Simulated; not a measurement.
# Li4, r2SCAN: a self-consistent calculation at fixed positions

Program: an electronic-structure code (development build), plane waves with its own PAW datasets. The cell is disordered. It was generated, and needn't be a real material.

## Input

Lengths are in Å, energies in eV and positions fractional. Keys for the starting density, mixing and convergence are left out.

```yaml
crystal:
  lattice:
    - [4.077837, 0.075673, 0.390993]
    - [0.136242, 3.747471, -0.588797]
    - [-0.41617, 0.140912, 3.893622]
  atoms:
    - { symbol: Li, position: [0.379645, 0.932554, 0.361252] }
    - { symbol: Li, position: [0.9087, 0.407087, 0.552603] }
    - { symbol: Li, position: [0.401716, 0.379591, 0.936619] }
    - { symbol: Li, position: [0.884248, 0.957662, 0.980268] }
kpoints:
  mp_grid: { grid: [5, 5, 5], shift: [0.0, 0.5, 0.0] }
magnetization:
  spin_polarized: false
scf:
  occupations: { method: gaussian, width: 0.1444 }
  lower_state_search: "off"
hamiltonian:
  pseudopotentials: { kind: paw }
  xc: r2scan
basis:
  ecutwfc: 500
```

## Result

- Free energy: -819.7104 eV per cell, -204.9276 eV per atom (its zero depends on the PAW datasets)
- Energy extrapolated to zero smearing: -819.7023 eV per cell
- Valence electrons: 12
- k-points at the start of the run: 63
- Spin: not polarised

Electrons near each atom are the smooth valence density's integral over a sphere (radii in Å: Li 1.40). The spheres may overlap, only waves up to 11 Å⁻¹ are summed, and the values aren't ionic charges.

| Atom | Electrons |
|---|---|
| Li 1 | 2.69 |
| Li 2 | 2.68 |
| Li 3 | 2.72 |
| Li 4 | 2.72 |

Long-wave Fourier components of the smooth valence density, as its integral over the cell times exp(-iG·r), in electrons:

| h k l | d, Å | Re | Im |
|---|---|---|---|
| 1 0 0 | 4.094 | 0.10 | -0.13 |
| 0 0 1 | 3.889 | 0.69 | 0.15 |
| 0 1 0 | 3.765 | 0.66 | -1.18 |
| 0 1 -1 | 2.887 | -0.40 | 1.73 |
| 1 0 -1 | 2.827 | 0.38 | -0.94 |
| 1 1 0 | 2.825 | -0.08 | -0.06 |
| 1 0 1 | 2.812 | -1.51 | 1.11 |
| 1 -1 0 | 2.720 | -0.13 | -0.02 |
| 0 1 1 | 2.553 | 1.97 | -2.02 |
| 1 1 -1 | 2.397 | 3.56 | 4.59 |
| 1 -1 1 | 2.323 | 4.89 | 2.22 |
| 1 1 1 | 2.189 | 0.70 | 5.42 |
| 1 -1 -1 | 2.145 | 5.55 | -0.58 |
| 2 0 0 | 2.047 | 1.38 | 5.80 |

This state isn't known to be the ground state.
